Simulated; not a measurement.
# LiMn, PBE: a self-consistent calculation at fixed positions

Program: an electronic-structure code (development build), plane waves with its own PAW datasets. The cell is a known structure type with other elements put in, at an estimated volume. It was generated, and needn't be a real material.

## Input

Lengths are in Å, energies in eV and positions fractional. Keys for the starting density, mixing and convergence are left out.

```yaml
crystal:
  lattice:
    - [0.0, 2.070488, 2.070488]
    - [2.070488, 0.0, 2.070488]
    - [2.070488, 2.070488, 0.0]
  atoms:
    - { symbol: Li, position: [0.0, 0.0, 0.0] }
    - { symbol: Mn, position: [0.5, 0.5, 0.5] }
kpoints:
  mp_grid: { grid: [7, 7, 7], shift: [0.0, 0.0, 0.0] }
magnetization:
  spin_polarized: false
scf:
  occupations: { method: methfessel_paxton, width: 0.0742 }
  lower_state_search: "off"
hamiltonian:
  pseudopotentials: { kind: paw }
  xc: pbe
basis:
  ecutwfc: 420
```

## Result

- Free energy: -4100.2059 eV per cell, -2050.1029 eV per atom (its zero depends on the PAW datasets)
- Energy extrapolated to zero smearing: -4100.2054 eV per cell
- Valence electrons: 18
- k-points at the start of the run: 20
- Spin: not polarised

Electrons near each atom are the smooth valence density's integral over a sphere (radii in Å: Li 1.40, Mn 1.40). The spheres may overlap, only waves up to 11 Å⁻¹ are summed, and the values aren't ionic charges.

| Atom | Electrons |
|---|---|
| Li 1 | 5.23 |
| Mn 2 | 14.78 |

Long-wave Fourier components of the smooth valence density, as its integral over the cell times exp(-iG·r), in electrons:

| h k l | d, Å | Re | Im |
|---|---|---|---|
| 0 0 1 | 2.391 | -7.15 | 0.00 |
| 0 1 0 | 2.391 | -7.15 | 0.00 |
| 1 0 0 | 2.391 | -7.15 | 0.00 |
| 1 1 1 | 2.391 | -7.15 | 0.00 |
| 0 1 1 | 2.071 | 9.23 | 0.00 |
| 1 0 1 | 2.071 | 9.23 | 0.00 |
| 1 1 0 | 2.071 | 9.23 | 0.00 |
| 0 1 -1 | 1.464 | 6.20 | 0.00 |
| 1 0 -1 | 1.464 | 6.20 | 0.00 |
| 1 1 2 | 1.464 | 6.20 | 0.00 |
| 1 2 1 | 1.464 | 6.20 | 0.00 |
| 1 -1 0 | 1.464 | 6.20 | 0.00 |
| 2 1 1 | 1.464 | 6.20 | 0.00 |
| 0 1 2 | 1.249 | -2.73 | 0.00 |

This state isn't known to be the ground state.
